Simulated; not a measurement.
# GeCu, a composed functional: a self-consistent calculation at fixed positions

Program: an electronic-structure code (development build), plane waves with its own PAW datasets. The system is an isolated atom, molecule or cluster in a periodic box.

## Input

Lengths are in Å, energies in eV and positions fractional. Keys for the starting density, mixing and convergence are left out.

```yaml
crystal:
  lattice:
    - [9.314837, 0.0, 0.0]
    - [0.0, 10.003052, 0.0]
    - [0.0, 0.0, 10.693451]
  atoms:
    - { symbol: Ge, position: [0.529642012, 0.544995201, 0.393146552], spin: 2.0 }
    - { symbol: Cu, position: [0.470357988, 0.455004799, 0.606853448], spin: 1.0 }
kpoints:
  mp_grid: { grid: [1, 1, 1], shift: [0, 0, 0] }
magnetization:
  spin_polarized: true
scf:
  occupations: { method: fermi_dirac }
hamiltonian:
  pseudopotentials: { kind: paw }
  xc: { exchange: pbe, correlation: pbe, exx: { coeff: 0.237 } }
basis:
  ecutwfc: 420
```

## Result

- Free energy: -10915.1938 eV per cell, -5457.5969 eV per atom (its zero depends on the PAW datasets)
- Energy extrapolated to zero smearing: -10915.1937 eV per cell
- Valence electrons: 33
- k-points at the start of the run: 1
- Spin: collinear
- Total spin moment of the cell: about 1.0 μB

Electrons near each atom are the smooth valence density's integral over a sphere (radii in Å: Ge 1.40, Cu 1.40). The spheres may overlap, only waves up to 11 Å⁻¹ are summed, and the values aren't ionic charges. The spin moments are the program's own, from other spheres that don't overlap.

| Atom | Electrons | Spin moment, μB |
|---|---|---|
| Ge 1 | 12.40 | 0.31 |
| Cu 2 | 18.12 | 0.00 |

Long-wave Fourier components of the smooth valence density, as its integral over the cell times exp(-iG·r), in electrons:

| h k l | d, Å | Re | Im |
|---|---|---|---|
| 0 0 1 | 10.694 | -25.1 | 3.13 |
| 0 1 0 | 10.003 | -30.6 | -1.39 |
| 1 0 0 | 9.315 | -31.2 | -0.91 |
| 0 1 1 | 7.305 | 28.6 | -1.92 |
| 0 1 -1 | 7.305 | 18.0 | 4.19 |
| 1 0 1 | 7.024 | 27.2 | -2.34 |
| 1 0 -1 | 7.024 | 20.2 | 3.83 |
| 1 1 0 | 6.817 | 27.2 | 2.32 |
| 1 -1 0 | 6.817 | 30.7 | -0.47 |
| 1 1 1 | 5.748 | -29.0 | 1.04 |
| 1 1 -1 | 5.748 | -12.5 | -4.79 |
| 1 -1 1 | 5.748 | -21.6 | 3.46 |
| 1 -1 -1 | 5.748 | -25.2 | -2.69 |
| 0 0 2 | 5.347 | 6.79 | -5.23 |

This state isn't known to be the ground state.
